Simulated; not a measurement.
# O7Ca3Mn2, PBE +U: a self-consistent calculation at fixed positions

Program: an electronic-structure code (development build), plane waves with its own PAW datasets. The cell matches entry 1533328 of the Crystallography Open Database, at 1.035 times its volume per atom.

## Input

Lengths are in Å, energies in eV and positions fractional. Keys for the starting density, mixing and convergence are left out.

```yaml
crystal:
  lattice:
    - [-1.86900554, 1.86900554, 9.85520243]
    - [1.86900554, -1.86900554, 9.85520243]
    - [1.86900554, 1.86900554, -9.85520243]
  atoms:
    - { symbol: O, position: [0.0, 0.0, 0.0] }
    - { symbol: Ca, position: [0.3114, 0.3114, 0.0] }
    - { symbol: Ca, position: [0.6886, 0.6886, 0.0] }
    - { symbol: O, position: [0.5872, 0.0872, 0.5] }
    - { symbol: O, position: [0.0872, 0.5872, 0.5] }
    - { symbol: O, position: [0.4128, 0.9128, 0.5] }
    - { symbol: O, position: [0.9128, 0.4128, 0.5] }
    - { symbol: Mn, position: [0.0987, 0.0987, 0.0] }
    - { symbol: Mn, position: [0.9013, 0.9013, 0.0] }
    - { symbol: O, position: [0.1999, 0.1999, 0.0] }
    - { symbol: O, position: [0.8001, 0.8001, 0.0] }
    - { symbol: Ca, position: [0.5, 0.5, 0.0] }
kpoints:
  mp_grid: { grid: [5, 5, 7], shift: [0.5, 0.5, 0.0] }
magnetization:
  spin_polarized: true
scf:
  occupations: { method: fermi_dirac }
hamiltonian:
  pseudopotentials: { kind: paw }
  xc: pbe
  hubbard:
    projectors: all-electron-ortho-atomic
    sites: [{ species: Mn, l: d, u_eff: 2.5 }]
basis:
  ecutwfc: 420
```

## Result

- Free energy: -17227.2594 eV per cell, -1435.6050 eV per atom (its zero depends on the PAW datasets)
- Energy extrapolated to zero smearing: -17227.2427 eV per cell
- Valence electrons: 102
- k-points at the start of the run: 88 (the crystal's symmetry wasn't imposed)
- Spin: collinear
- Total spin moment of the cell: about 0.0 μB

Electrons near each atom are the smooth valence density's integral over a sphere (radii in Å: O 0.95, Ca 1.40, Mn 1.40). The spheres may overlap, only waves up to 11 Å⁻¹ are summed, and the values aren't ionic charges. The spin moments are the program's own, from other spheres that don't overlap.

| Atom | Electrons | Spin moment, μB |
|---|---|---|
| O 1 | 5.68 | 0.00 |
| Ca 2 | 8.51 | 0.00 |
| Ca 3 | 8.51 | 0.00 |
| O 4 | 5.73 | -0.02 |
| O 5 | 5.73 | -0.02 |
| O 6 | 5.73 | 0.02 |
| O 7 | 5.73 | 0.02 |
| Mn 8 | 15.73 | -2.55 |
| Mn 9 | 15.73 | 2.55 |
| O 10 | 5.64 | 0.00 |
| O 11 | 5.64 | 0.00 |
| Ca 12 | 8.50 | 0.00 |

Long-wave Fourier components of the smooth valence density, as its integral over the cell times exp(-iG·r), in electrons:

| h k l | d, Å | Re | Im |
|---|---|---|---|
| 1 1 -1 | 9.855 | 12.5 | 0.00 |
| 2 2 -2 | 4.928 | -15.7 | 0.00 |
| 0 1 -1 | 3.673 | 15.0 | 0.00 |
| 0 1 0 | 3.673 | 15.0 | 0.00 |
| 1 0 0 | 3.673 | 15.0 | 0.00 |
| 1 0 -1 | 3.673 | 15.0 | 0.00 |
| 3 3 -3 | 3.285 | -14.7 | 0.00 |
| 1 2 -1 | 3.249 | -4.10 | 0.00 |
| 1 2 -2 | 3.249 | -4.10 | 0.00 |
| 2 1 -1 | 3.249 | -4.10 | 0.00 |
| 2 1 -2 | 3.249 | -4.10 | 0.00 |
| 2 3 -2 | 2.712 | -21.2 | 0.00 |
| 2 3 -3 | 2.712 | -21.2 | 0.00 |
| 3 2 -2 | 2.712 | -21.2 | 0.00 |

This state isn't known to be the ground state.
